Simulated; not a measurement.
# HfCo2Sn, PBE: a self-consistent calculation at fixed positions

Program: an electronic-structure code (development build), plane waves with its own PAW datasets. The cell is strained, with displaced atoms. It was generated, and needn't be a real material.

## Input

Lengths are in Å, energies in eV and positions fractional. Keys for the starting density, mixing and convergence are left out.

```yaml
crystal:
  lattice:
    - [0.065219, 3.132776, 3.070878]
    - [3.023174, 0.086424, 3.049673]
    - [3.027594, 3.115991, 0.082004]
  atoms:
    - { symbol: Hf, position: [0.962232, 0.032258, 0.014963] }
    - { symbol: Co, position: [0.214148, 0.283154, 0.251781] }
    - { symbol: Co, position: [0.799456, 0.77125, 0.723903] }
    - { symbol: Sn, position: [0.552131, 0.464844, 0.511186] }
kpoints:
  mp_grid: { grid: [5, 5, 5], shift: [0.0, 0.0, 0.5] }
magnetization:
  spin_polarized: false
scf:
  occupations: { method: fermi_dirac }
  lower_state_search: "off"
hamiltonian:
  pseudopotentials: { kind: paw }
  xc: pbe
basis:
  ecutwfc: 420
```

## Result

- Free energy: -31998.0576 eV per cell, -7999.5144 eV per atom (its zero depends on the PAW datasets)
- Energy extrapolated to zero smearing: -31997.9937 eV per cell
- Valence electrons: 74
- k-points at the start of the run: 63
- Spin: not polarised

Electrons near each atom are the smooth valence density's integral over a sphere (radii in Å: Hf 1.40, Co 1.39, Sn 1.40). The spheres may overlap, only waves up to 11 Å⁻¹ are summed, and the values aren't ionic charges.

| Atom | Electrons |
|---|---|
| Hf 1 | 24.44 |
| Co 2 | 17.21 |
| Co 3 | 17.19 |
| Sn 4 | 12.81 |

Long-wave Fourier components of the smooth valence density, as the integral over the cell of the density times exp(-iG·r), in electrons:

| h k l | d, Å | Re | Im |
|---|---|---|---|
| 1 1 1 | 3.589 | 6.19 | 1.05 |
| 1 0 0 | 3.487 | 17.1 | 7.16 |
| 0 0 1 | 3.462 | 7.40 | -1.34 |
| 0 1 0 | 3.457 | 8.67 | -5.67 |
| 1 0 1 | 3.079 | -0.01 | -1.58 |
| 1 1 0 | 3.018 | 1.47 | 5.01 |
| 0 1 1 | 2.992 | -0.33 | -1.49 |
| 2 1 1 | 2.192 | 36.9 | -3.84 |
| 1 1 2 | 2.170 | 39.1 | -4.67 |
| 1 2 1 | 2.146 | 37.6 | -9.28 |
| 1 -1 0 | 2.122 | 35.5 | 5.07 |
| 0 1 -1 | 2.120 | 37.6 | -4.72 |
| 1 0 -1 | 2.104 | 36.1 | 0.54 |
| 2 1 2 | 1.881 | 12.9 | 2.95 |

This state isn't known to be the ground state. Spin polarisation was switched off, and a magnetic state may lie much lower.
